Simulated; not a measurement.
# HgCd, PBE0: a self-consistent calculation at fixed positions

Program: an electronic-structure code (development build), plane waves with its own PAW datasets. The cell is a known structure type with other elements put in, then strained and with its atoms displaced. It was generated, and needn't be a real material.

## Input

Lengths are in Å, energies in eV and positions fractional. Keys for the starting density, mixing and convergence are left out.

```yaml
crystal:
  lattice:
    - [-0.094734, 3.320229, 3.259755]
    - [3.240631, -0.008241, 3.173261]
    - [3.233042, 3.226147, -0.000652]
  atoms:
    - { symbol: Hg, position: [0.991365, 0.007968, 0.004549] }
    - { symbol: Cd, position: [0.503308, 0.508575, 0.520368] }
kpoints:
  mp_grid: { grid: [3, 3, 3], shift: [0, 0, 0] }
magnetization:
  spin_polarized: false
scf:
  occupations: { method: fermi_dirac, width: 0.0401 }
hamiltonian:
  pseudopotentials: { kind: paw }
  xc: pbe0
basis:
  ecutwfc: 420
```

## Result

The hybrid ran on the mesh above. Its free energy and density were then corrected to a 5×5×5 mesh, by adding the change that a PBE run showed between the two meshes.

- Free energy: -22070.8415 eV per cell, -11035.4208 eV per atom (its zero depends on the PAW datasets)
- Valence electrons: 40
- k-points at the start of the run: 14
- Spin: not polarised

Electrons near each atom are the smooth valence density's integral over a sphere (radii in Å: Hg 1.40, Cd 1.40). The spheres may overlap, only waves up to 11 Å⁻¹ are summed, and the values aren't ionic charges.

| Atom | Electrons |
|---|---|
| Hg 1 | 18.47 |
| Cd 2 | 18.56 |

Long-wave Fourier components of the smooth valence density, as its integral over the cell times exp(-iG·r), in electrons:

| h k l | d, Å | Re | Im |
|---|---|---|---|
| 1 0 0 | 3.869 | -0.61 | 1.13 |
| 0 1 0 | 3.734 | -0.65 | 0.09 |
| 0 0 1 | 3.724 | -0.54 | 1.53 |
| 1 1 1 | 3.723 | -0.35 | 2.71 |
| 0 1 1 | 3.282 | 27.4 | -3.63 |
| 1 0 1 | 3.275 | 27.4 | -1.76 |
| 1 1 0 | 3.215 | 27.2 | -0.99 |
| 1 -1 0 | 2.355 | 20.8 | 1.39 |
| 1 0 -1 | 2.328 | 20.5 | 1.97 |
| 2 1 1 | 2.325 | 20.3 | -2.14 |
| 1 1 2 | 2.284 | 19.6 | -4.00 |
| 1 2 1 | 2.267 | 19.7 | -3.41 |
| 0 1 -1 | 2.265 | 20.0 | 0.59 |
| 1 -1 -1 | 2.012 | -1.45 | -0.45 |

This state isn't known to be the ground state.
